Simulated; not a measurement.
# NiO3K, LC-ωPBE: a self-consistent calculation at fixed positions

Program: an electronic-structure code (development build), plane waves with its own PAW datasets. The cell is a known structure type with other elements put in, at an estimated volume. It was generated, and needn't be a real material.

## Input

Lengths are in Å, energies in eV and positions fractional. Keys for the starting density, mixing and convergence are left out.

```yaml
crystal:
  lattice:
    - [3.92506243, 0.0, 0.0]
    - [0.0, 3.92506243, 0.0]
    - [0.0, 0.0, 3.99087295]
  atoms:
    - { symbol: Ni, position: [0.5, 0.5, 0.5], spin: 2.0 }
    - { symbol: O, position: [0.5, 0.5, 0.044] }
    - { symbol: K, position: [0.0, 0.0, 0.018] }
    - { symbol: O, position: [0.5, 0.0, 0.54] }
    - { symbol: O, position: [0.0, 0.5, 0.54] }
kpoints:
  mp_grid: { grid: [5, 5, 5], shift: [0, 0, 0] }
magnetization:
  spin_polarized: true
scf:
  occupations: { method: fermi_dirac }
hamiltonian:
  pseudopotentials: { kind: paw }
  xc: lc_wpbe
basis:
  ecutwfc: 420
```

## Result

- Free energy: -9078.0252 eV per cell, -1815.6050 eV per atom (its zero depends on the PAW datasets)
- Energy extrapolated to zero smearing: -9078.0252 eV per cell
- Valence electrons: 45
- k-points at the start of the run: 18
- Spin: collinear
- Total spin moment of the cell: about 3.0 μB

Electrons near each atom are the smooth valence density's integral over a sphere (radii in Å: Ni 1.38, O 0.95, K 1.40). The spheres may overlap, only waves up to 11 Å⁻¹ are summed, and the values aren't ionic charges. The spin moments are the program's own, from other spheres that don't overlap.

| Atom | Electrons | Spin moment, μB |
|---|---|---|
| Ni 1 | 18.21 | 1.58 |
| O 2 | 5.53 | -0.52 |
| K 3 | 7.88 | 0.01 |
| O 4 | 5.48 | 0.85 |
| O 5 | 5.48 | 0.85 |

Long-wave Fourier components of the smooth valence density, as its integral over the cell times exp(-iG·r), in electrons:

| h k l | d, Å | Re | Im |
|---|---|---|---|
| 0 0 1 | 3.991 | -13.6 | 0.41 |
| 0 1 0 | 3.925 | -13.9 | 0.01 |
| 1 0 0 | 3.925 | -13.6 | 0.00 |
| 0 1 1 | 2.798 | 13.4 | 0.67 |
| 0 1 -1 | 2.798 | 13.5 | -0.64 |
| 1 0 1 | 2.798 | 13.7 | 0.62 |
| 1 0 -1 | 2.798 | 13.7 | -0.62 |
| 1 1 0 | 2.775 | 13.4 | -0.01 |
| 1 -1 0 | 2.775 | 13.4 | 0.01 |
| 1 1 1 | 2.279 | 2.38 | -3.15 |
| 1 1 -1 | 2.279 | 2.14 | 3.09 |
| 1 -1 1 | 2.279 | 2.14 | -3.09 |
| 1 -1 -1 | 2.279 | 2.38 | 3.15 |
| 0 0 2 | 1.995 | 21.1 | -5.09 |

This state isn't known to be the ground state.
